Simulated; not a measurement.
# I7W2, r2SCAN: a self-consistent calculation at fixed positions

Program: an electronic-structure code (development build), plane waves with its own PAW datasets. The system is an isolated atom, molecule or cluster in a periodic box.

## Input

Lengths are in Å, energies in eV and positions fractional. Keys for the starting density, mixing and convergence are left out.

```yaml
crystal:
  lattice:
    - [16.30923, 0.0, 0.0]
    - [0.0, 16.30923, 0.0]
    - [0.0, 0.0, 16.30923]
  atoms:
    - { symbol: I, position: [0.5, 0.5, 0.5] }
    - { symbol: W, position: [0.5, 0.640267991, 0.599891045], spin: 1 }
    - { symbol: I, position: [0.62147565, 0.570133996, 0.69978209] }
    - { symbol: I, position: [0.37852435, 0.710401987, 0.5] }
    - { symbol: W, position: [0.5, 0.640267991, 0.400108955], spin: 1 }
    - { symbol: I, position: [0.62147565, 0.710401987, 0.5] }
    - { symbol: I, position: [0.37852435, 0.570133996, 0.30021791] }
    - { symbol: I, position: [0.62147565, 0.570133996, 0.30021791] }
    - { symbol: I, position: [0.5, 0.780535983, 0.69978209] }
kpoints:
  mp_grid: { grid: [1, 1, 1], shift: [0.0, 0.0, 0.0] }
magnetization:
  spin_polarized: true
scf:
  occupations: { method: fermi_dirac, width: 0.0122 }
hamiltonian:
  pseudopotentials: { kind: paw }
  xc: r2scan
basis:
  ecutwfc: 500
```

## Result

- Free energy: -73488.4516 eV per cell, -8165.3835 eV per atom (its zero depends on the PAW datasets)
- Energy extrapolated to zero smearing: -73488.4516 eV per cell
- Valence electrons: 147
- k-points at the start of the run: 1
- Spin: collinear
- Total spin moment of the cell: about 5.0 μB

Electrons near each atom are the smooth valence density's integral over a sphere (radii in Å: I 1.40, W 1.40). The spheres may overlap, only waves up to 11 Å⁻¹ are summed, and the values aren't ionic charges. The spin moments are the program's own, from other spheres that don't overlap.

| Atom | Electrons | Spin moment, μB |
|---|---|---|
| I 1 | 15.08 | -0.02 |
| W 2 | 12.03 | 1.79 |
| I 3 | 15.07 | 0.04 |
| I 4 | 15.12 | 0.02 |
| W 5 | 12.03 | 1.79 |
| I 6 | 15.08 | -0.02 |
| I 7 | 15.07 | 0.03 |
| I 8 | 15.07 | 0.04 |
| I 9 | 15.07 | 0.03 |

Long-wave Fourier components of the smooth valence density, as its integral over the cell times exp(-iG·r), in electrons:

| h k l | d, Å | Re | Im |
|---|---|---|---|
| 0 0 1 | 16.309 | -92.4 | 0.00 |
| 0 1 0 | 16.309 | -84.2 | 90.9 |
| 1 0 0 | 16.309 | -121 | 11.6 |
| 0 1 1 | 11.532 | 42.0 | -42.3 |
| 0 1 -1 | 11.532 | 59.4 | -76.6 |
| 1 0 1 | 11.532 | 66.3 | -7.84 |
| 1 0 -1 | 11.532 | 88.0 | 0.82 |
| 1 1 0 | 11.532 | 63.0 | -84.6 |
| 1 -1 0 | 11.532 | 72.6 | 64.1 |
| 1 1 1 | 9.416 | -22.2 | 33.5 |
| 1 1 -1 | 9.416 | -62.1 | 68.5 |
| 1 -1 1 | 9.416 | -45.8 | -53.1 |
| 1 -1 -1 | 9.416 | -44.3 | -36.3 |
| 0 0 2 | 8.155 | 3.85 | 0.00 |

A later search on this cell and these settings reached a state 4.8 meV per atom lower, so the state above isn't the ground state.
